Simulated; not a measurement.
# EuIrAl4Si2, PBE: a self-consistent calculation at fixed positions

Program: an electronic-structure code (development build), plane waves with its own PAW datasets. The cell is disordered. It was generated, and needn't be a real material.

## Input

Lengths are in Å, energies in eV and positions fractional. Keys for the starting density, mixing and convergence are left out.

```yaml
crystal:
  lattice:
    - [4.115507, 0.261641, 0.031007]
    - [0.945508, 5.866448, 0.267104]
    - [0.855115, 0.037988, 6.535839]
  atoms:
    - { symbol: Eu, position: [0.299459, 0.517144, 0.612907] }
    - { symbol: Ir, position: [0.693845, 0.204213, 0.253009] }
    - { symbol: Al, position: [0.841505, 0.229807, 0.848905] }
    - { symbol: Al, position: [0.205013, 0.019253, 0.462469] }
    - { symbol: Al, position: [0.678272, 0.904947, 0.685345] }
    - { symbol: Al, position: [0.787955, 0.746382, 0.32746] }
    - { symbol: Si, position: [0.20609, 0.909553, 0.030361] }
    - { symbol: Si, position: [0.785607, 0.622414, 0.977533] }
kpoints:
  mp_grid: { grid: [5, 3, 3], shift: [0.5, 0.0, 0.5] }
magnetization:
  spin_polarized: false
scf:
  occupations: { method: fermi_dirac }
  lower_state_search: "off"
hamiltonian:
  pseudopotentials: { kind: paw }
  xc: pbe
basis:
  ecutwfc: 420
```

## Result

- Free energy: -24116.1256 eV per cell, -3014.5157 eV per atom (its zero depends on the PAW datasets)
- Energy extrapolated to zero smearing: -24115.6920 eV per cell
- Valence electrons: 54
- k-points at the start of the run: 23
- Spin: not polarised

Electrons near each atom are the smooth valence density's integral over a sphere (radii in Å: Eu 1.40, Ir 1.40, Al 1.40, Si 1.40). The spheres may overlap, only waves up to 11 Å⁻¹ are summed, and the values aren't ionic charges.

| Atom | Electrons |
|---|---|
| Eu 1 | 14.85 |
| Ir 2 | 15.81 |
| Al 3 | 2.26 |
| Al 4 | 2.25 |
| Al 5 | 2.33 |
| Al 6 | 2.24 |
| Si 7 | 3.15 |
| Si 8 | 3.35 |

Long-wave Fourier components of the smooth valence density, as its integral over the cell times exp(-iG·r), in electrons:

| h k l | d, Å | Re | Im |
|---|---|---|---|
| 0 0 1 | 6.524 | -8.14 | -4.37 |
| 0 1 0 | 5.795 | -5.80 | -8.13 |
| 0 1 1 | 4.426 | -4.00 | -11.3 |
| 0 1 -1 | 4.245 | 19.6 | 11.5 |
| 1 0 0 | 3.990 | -6.20 | 2.52 |
| 1 1 0 | 3.675 | 13.1 | 14.7 |
| 1 0 1 | 3.611 | 20.0 | 10.1 |
| 1 1 1 | 3.415 | -2.56 | -14.8 |
| 0 0 2 | 3.262 | -7.16 | -8.90 |
| 1 0 -1 | 3.229 | -12.1 | 6.07 |
| 1 1 -1 | 3.024 | -2.87 | -2.47 |
| 1 -1 0 | 3.000 | -7.41 | 7.13 |
| 0 2 0 | 2.898 | 1.09 | -7.22 |
| 0 1 2 | 2.895 | -2.26 | 19.0 |

This state isn't known to be the ground state.
